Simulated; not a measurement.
# Cs2Au2S2, PBE: a self-consistent calculation at fixed positions

Program: an electronic-structure code (development build), plane waves with its own PAW datasets. The cell is a known structure type with other elements put in, then strained and with its atoms displaced. It was generated, and needn't be a real material.

## Input

Lengths are in Å, energies in eV and positions fractional. Keys for the starting density, mixing and convergence are left out.

```yaml
crystal:
  lattice:
    - [2.693472, 5.088175, -0.129529]
    - [-2.539327, 4.99918, 0.008043]
    - [-0.225937, -0.115192, 9.139257]
  atoms:
    - { symbol: Cs, position: [0.030318, 0.962466, 0.003759] }
    - { symbol: Cs, position: [0.025533, 0.975111, 0.485455] }
    - { symbol: Au, position: [0.677966, 0.684362, 0.233336] }
    - { symbol: Au, position: [0.352075, 0.339304, 0.746556] }
    - { symbol: S, position: [0.404408, 0.264212, 0.254653] }
    - { symbol: S, position: [0.657818, 0.645155, 0.752503] }
kpoints:
  mp_grid: { grid: [4, 4, 2], shift: [0.5, 0.0, 0.5] }
magnetization:
  spin_polarized: false
scf:
  occupations: { method: fermi_dirac }
  lower_state_search: "off"
hamiltonian:
  pseudopotentials: { kind: paw }
  xc: pbe
basis:
  ecutwfc: 420
```

## Result

- Free energy: -39444.6678 eV per cell, -6574.1113 eV per atom (its zero depends on the PAW datasets)
- Energy extrapolated to zero smearing: -39444.6425 eV per cell
- Valence electrons: 68
- k-points at the start of the run: 16
- Spin: not polarised

Electrons near each atom are the smooth valence density's integral over a sphere (radii in Å: Cs 1.40, Au 1.40, S 1.32). The spheres may overlap, only waves up to 11 Å⁻¹ are summed, and the values aren't ionic charges.

| Atom | Electrons |
|---|---|
| Cs 1 | 6.68 |
| Cs 2 | 6.68 |
| Au 3 | 17.59 |
| Au 4 | 17.55 |
| S 5 | 4.99 |
| S 6 | 4.93 |

Long-wave Fourier components of the smooth valence density, as the integral over the cell of the density times exp(-iG·r), in electrons:

| h k l | d, Å | Re | Im |
|---|---|---|---|
| 0 0 1 | 9.128 | 1.44 | -0.77 |
| 1 1 0 | 5.041 | -8.18 | 2.64 |
| 1 0 0 | 4.700 | -11.3 | 0.78 |
| 0 1 0 | 4.581 | -6.80 | 2.24 |
| 0 0 2 | 4.564 | -27.9 | -2.72 |
| 1 1 -1 | 4.457 | 16.9 | -5.83 |
| 1 1 1 | 4.370 | -18.5 | 2.97 |
| 1 0 -1 | 4.278 | -19.7 | 3.47 |
| 0 1 1 | 4.151 | 18.1 | -2.40 |
| 1 0 1 | 4.086 | 18.6 | -0.24 |
| 0 1 -1 | 4.040 | -19.0 | 6.71 |
| 1 1 -2 | 3.423 | 24.6 | -4.41 |
| 1 0 -2 | 3.370 | 22.6 | -4.91 |
| 1 1 2 | 3.345 | 20.9 | 0.24 |

This state isn't known to be the ground state.
